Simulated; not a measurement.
# LaB6, a composed functional: a self-consistent calculation at fixed positions

Program: an electronic-structure code (development build), plane waves with its own PAW datasets. The cell is a known structure type with other elements put in, then strained and with its atoms displaced. It was generated, and needn't be a real material.

## Input

Lengths are in Å, energies in eV and positions fractional. Keys for the starting density, mixing and convergence are left out.

```yaml
crystal:
  lattice:
    - [4.206002, -0.002682, -0.021305]
    - [-0.002682, 4.217015, 0.05094]
    - [-0.021305, 0.05094, 4.195906]
  atoms:
    - { symbol: La, position: [0.004987, 0.994355, 0.004569] }
    - { symbol: B, position: [0.50542, 0.503982, 0.213515] }
    - { symbol: B, position: [0.501955, 0.499428, 0.793654] }
    - { symbol: B, position: [0.205039, 0.490517, 0.493734] }
    - { symbol: B, position: [0.792132, 0.505484, 0.499761] }
    - { symbol: B, position: [0.496632, 0.208628, 0.496914] }
    - { symbol: B, position: [0.504281, 0.789552, 0.495998] }
kpoints:
  mp_grid: { grid: [3, 3, 3], shift: [0, 0, 0] }
magnetization:
  spin_polarized: false
scf:
  occupations: { method: fermi_dirac, width: 0.0998 }
hamiltonian:
  pseudopotentials: { kind: paw }
  xc:
    exchange: pbe
    correlation: pbe
    exx: { coeff: 0.435, omega: 0.299 }
basis:
  ecutwfc: 420
```

## Result

The hybrid ran on the mesh above. Its free energy and density were then corrected to a 4×4×4 mesh, by adding the change that a PBE run showed between the two meshes.

- Free energy: -7198.2738 eV per cell, -1028.3248 eV per atom (its zero depends on the PAW datasets)
- Valence electrons: 29
- k-points at the start of the run: 14
- Spin: not polarised

Electrons near each atom are the smooth valence density's integral over a sphere (radii in Å: La 1.40, B 1.15). The spheres may overlap, only waves up to 11 Å⁻¹ are summed, and the values aren't ionic charges.

| Atom | Electrons |
|---|---|
| La 1 | 8.07 |
| B 2 | 3.66 |
| B 3 | 3.52 |
| B 4 | 3.55 |
| B 5 | 3.62 |
| B 6 | 3.56 |
| B 7 | 3.59 |

Long-wave Fourier components of the smooth valence density, as its integral over the cell times exp(-iG·r), in electrons:

| h k l | d, Å | Re | Im |
|---|---|---|---|
| 0 1 0 | 4.216 | -1.03 | 0.22 |
| 1 0 0 | 4.206 | -0.96 | -0.08 |
| 0 0 1 | 4.195 | -1.05 | -0.38 |
| 0 1 1 | 3.010 | 5.40 | 0.14 |
| 1 0 -1 | 2.985 | 5.23 | -0.09 |
| 1 -1 0 | 2.979 | 5.37 | -0.29 |
| 1 1 0 | 2.976 | 4.98 | -0.12 |
| 1 0 1 | 2.955 | 5.07 | -0.16 |
| 0 1 -1 | 2.938 | 5.04 | 0.21 |
| 1 -1 -1 | 2.457 | 3.96 | -0.10 |
| 1 1 1 | 2.439 | 4.19 | -0.05 |
| 1 1 -1 | 2.416 | 4.12 | 0.09 |
| 1 -1 1 | 2.402 | 3.78 | -0.24 |
| 0 2 0 | 2.108 | 3.11 | 0.10 |

This state isn't known to be the ground state.
